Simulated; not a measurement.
# Sr2TiO4, r2SCAN: a self-consistent calculation at fixed positions

Program: an electronic-structure code (development build), plane waves with its own PAW datasets. The cell is a known structure type with other elements put in, at an estimated volume. It was generated, and needn't be a real material.

## Input

Lengths are in Å, energies in eV and positions fractional. Keys for the starting density, mixing and convergence are left out.

```yaml
crystal:
  lattice:
    - [0.0, 3.81825899, 0.0]
    - [3.81825899, 0.0, 0.0]
    - [1.9091295, 1.9091295, -6.29957297]
  atoms:
    - { symbol: Sr, position: [0.356, 0.356, 0.288] }
    - { symbol: Sr, position: [0.644, 0.644, 0.712] }
    - { symbol: Ti, position: [0.0, 0.0, 0.0] }
    - { symbol: O, position: [0.5, 0.0, 0.0] }
    - { symbol: O, position: [0.0, 0.5, 0.0] }
    - { symbol: O, position: [0.157, 0.157, 0.686] }
    - { symbol: O, position: [0.843, 0.843, 0.314] }
kpoints:
  mp_grid: { grid: [5, 5, 3], shift: [0.0, 0.0, 0.5] }
magnetization:
  spin_polarized: true
scf:
  occupations: { method: methfessel_paxton, width: 0.0265 }
hamiltonian:
  pseudopotentials: { kind: paw }
  xc: r2scan
basis:
  ecutwfc: 500
```

## Result

- Free energy: -11901.8971 eV per cell, -1700.2710 eV per atom (its zero depends on the PAW datasets)
- Energy extrapolated to zero smearing: -11901.8971 eV per cell
- Valence electrons: 56
- k-points at the start of the run: 24
- Spin: collinear, with every site's spin moment under 0.01 μB

Electrons near each atom are the smooth valence density's integral over a sphere (radii in Å: Sr 1.40, Ti 1.40, O 0.95). The spheres may overlap, only waves up to 11 Å⁻¹ are summed, and the values aren't ionic charges.

| Atom | Electrons |
|---|---|
| Sr 1 | 8.11 |
| Sr 2 | 8.11 |
| Ti 3 | 12.31 |
| O 4 | 5.85 |
| O 5 | 5.85 |
| O 6 | 5.71 |
| O 7 | 5.71 |

Long-wave Fourier components of the smooth valence density, as its integral over the cell times exp(-iG·r), in electrons:

| h k l | d, Å | Re | Im |
|---|---|---|---|
| 0 0 1 | 6.300 | 13.5 | 0.00 |
| 0 1 0 | 3.654 | 6.72 | 0.00 |
| 1 0 0 | 3.654 | 6.72 | 0.00 |
| 0 1 1 | 3.654 | 6.72 | 0.00 |
| 1 0 1 | 3.654 | 6.72 | 0.00 |
| 0 0 2 | 3.150 | 1.41 | 0.00 |
| 0 1 2 | 2.825 | 6.01 | 0.00 |
| 0 1 -1 | 2.825 | 6.01 | 0.00 |
| 1 0 2 | 2.825 | 6.01 | 0.00 |
| 1 0 -1 | 2.825 | 6.01 | 0.00 |
| 1 -1 0 | 2.700 | 14.8 | 0.00 |
| 1 1 1 | 2.700 | 14.8 | 0.00 |
| 1 -1 1 | 2.482 | -6.67 | 0.00 |
| 1 -1 -1 | 2.482 | -6.67 | 0.00 |

This state isn't known to be the ground state.
